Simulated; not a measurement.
# Ag6SPtI2, a composed functional: a self-consistent calculation at fixed positions

Program: an electronic-structure code (development build), plane waves with its own PAW datasets. The cell is a crystal's, with a point defect. It was generated, and needn't be a real material.

## Input

Lengths are in Å, energies in eV and positions fractional. Keys for the starting density, mixing and convergence are left out.

```yaml
crystal:
  lattice:
    - [9.911212, 0.04545, 0.285997]
    - [0.022725, 5.022694, -0.004586]
    - [0.142999, -0.004586, 4.973054]
  atoms:
    - { symbol: Ag, position: [0.237262, 0.535364, 0.926473] }
    - { symbol: Ag, position: [0.751395, 0.495571, 0.038493] }
    - { symbol: Ag, position: [0.01418, 0.566861, 0.485497] }
    - { symbol: Ag, position: [0.494858, 0.484729, 0.527689] }
    - { symbol: Ag, position: [0.256332, 0.954625, 0.538496] }
    - { symbol: Ag, position: [0.764987, 0.01325, 0.481468] }
    - { symbol: S, position: [0.237017, 0.501984, 0.5073] }
    - { symbol: Pt, position: [0.764574, 0.566175, 0.501119] }
    - { symbol: I, position: [0.001523, 0.012994, 0.046816] }
    - { symbol: I, position: [0.501682, 0.993436, 0.986597] }
kpoints:
  mp_grid: { grid: [2, 4, 4], shift: [0.5, 0.5, 0.0] }
magnetization:
  spin_polarized: false
scf:
  occupations: { method: fermi_dirac }
  lower_state_search: "off"
hamiltonian:
  pseudopotentials: { kind: paw }
  xc: { exchange: r2scan, correlation: pbesol }
basis:
  ecutwfc: 500
```

## Result

- Free energy: -74205.4842 eV per cell, -7420.5484 eV per atom (its zero depends on the PAW datasets)
- Energy extrapolated to zero smearing: -74205.4810 eV per cell
- Valence electrons: 172
- k-points at the start of the run: 16
- Spin: not polarised

Electrons near each atom are the smooth valence density's integral over a sphere (radii in Å: Ag 1.40, S 1.32, Pt 1.40, I 1.40). The spheres may overlap, only waves up to 11 Å⁻¹ are summed, and the values aren't ionic charges.

| Atom | Electrons |
|---|---|
| Ag 1 | 18.21 |
| Ag 2 | 18.12 |
| Ag 3 | 18.22 |
| Ag 4 | 17.91 |
| Ag 5 | 18.03 |
| Ag 6 | 18.21 |
| S 7 | 5.92 |
| Pt 8 | 17.48 |
| I 9 | 15.05 |
| I 10 | 15.04 |

Long-wave Fourier components of the smooth valence density, as its integral over the cell times exp(-iG·r), in electrons:

| h k l | d, Å | Re | Im |
|---|---|---|---|
| 1 0 0 | 9.899 | 4.56 | 9.40 |
| 0 1 0 | 5.022 | -21.8 | 16.9 |
| 0 0 1 | 4.967 | -26.0 | 4.13 |
| 2 0 0 | 4.949 | -23.5 | 1.63 |
| 1 0 1 | 4.545 | 14.4 | -16.1 |
| 1 1 0 | 4.496 | 3.61 | -0.34 |
| 1 -1 0 | 4.462 | -5.08 | -13.7 |
| 1 0 -1 | 4.340 | -17.9 | 1.54 |
| 2 0 1 | 3.611 | 12.8 | -12.2 |
| 2 1 0 | 3.542 | 12.0 | -1.69 |
| 0 1 -1 | 3.536 | 13.2 | -5.20 |
| 0 1 1 | 3.528 | 8.79 | -15.2 |
| 2 -1 0 | 3.509 | 10.7 | 11.6 |
| 2 0 -1 | 3.409 | 10.6 | -0.04 |

This state isn't known to be the ground state.
